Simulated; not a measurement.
# CaF6Ti, PBE with spin-orbit coupling: a self-consistent calculation at fixed positions

Program: an electronic-structure code (development build), plane waves with its own PAW datasets. The cell matches entry 1533036 of the Crystallography Open Database, at 1.012 times its volume per atom.

## Input

Lengths are in Å, energies in eV and positions fractional. Keys for the starting density, mixing and convergence are left out.

```yaml
crystal:
  lattice:
    - [2.896974, 1.672564, 4.730736]
    - [-2.896974, 1.672564, 4.730736]
    - [-2.896974, -5.017703, 0.0]
  atoms:
    - { symbol: Ca, position: [0.0, 0.5, 0.5] }
    - { symbol: F, position: [0.468, 0.724, 0.234] }
    - { symbol: F, position: [0.958, 0.234, 0.724] }
    - { symbol: F, position: [0.958, 0.234, 0.234] }
    - { symbol: F, position: [0.532, 0.276, 0.766] }
    - { symbol: F, position: [0.042, 0.766, 0.766] }
    - { symbol: F, position: [0.042, 0.766, 0.276] }
    - { symbol: Ti, position: [0.0, 0.0, 0.0], spin: 1, spin_axis: [-0.5, -0.86603, 0.0] }
kpoints:
  mp_grid: { grid: [5, 4, 4], shift: [0.0, 0.5, 0.5] }
magnetization:
  noncollinear: true
  spin_orbit: true
scf:
  occupations: { method: fermi_dirac }
hamiltonian:
  pseudopotentials: { kind: paw_fr }
  xc: pbe
basis:
  ecutwfc: 420
```

## Result

- Free energy: -9178.4261 eV per cell, -1147.3033 eV per atom (its zero depends on the PAW datasets)
- Energy extrapolated to zero smearing: -9178.4261 eV per cell
- Valence electrons: 64
- k-points at the start of the run: 40
- Spin: spinor wavefunctions, with every site's spin moment under 0.01 μB

Electrons near each atom are the smooth valence density's integral over a sphere (radii in Å: Ca 1.40, F 0.96, Ti 1.40). The spheres may overlap, only waves up to 11 Å⁻¹ are summed, and the values aren't ionic charges.

| Atom | Electrons |
|---|---|
| Ca 1 | 8.71 |
| F 2 | 6.72 |
| F 3 | 6.72 |
| F 4 | 6.72 |
| F 5 | 6.72 |
| F 6 | 6.72 |
| F 7 | 6.72 |
| Ti 8 | 11.71 |

Long-wave Fourier components of the smooth valence density, as the integral over the cell of the density times exp(-iG·r), in electrons:

| h k l | d, Å | Re | Im |
|---|---|---|---|
| 1 0 -1 | 4.731 | 2.13 | 0.00 |
| 0 1 0 | 4.731 | 2.13 | 0.00 |
| 0 0 1 | 4.731 | 2.13 | 0.00 |
| 1 1 0 | 4.731 | 15.5 | 0.00 |
| 0 1 1 | 4.097 | 27.2 | 0.00 |
| 1 0 0 | 4.097 | 27.2 | 0.00 |
| 1 1 -1 | 4.097 | 27.2 | 0.00 |
| 1 -1 -1 | 2.897 | 1.56 | 0.00 |
| 1 1 1 | 2.897 | 2.42 | 0.00 |
| 0 1 -1 | 2.897 | 1.56 | 0.00 |
| 1 0 -2 | 2.897 | 1.56 | 0.00 |
| 1 2 0 | 2.897 | 2.42 | 0.00 |
| 2 1 -1 | 2.897 | 2.42 | 0.00 |
| 1 -1 0 | 2.470 | -2.29 | 0.00 |

This state isn't known to be the ground state.
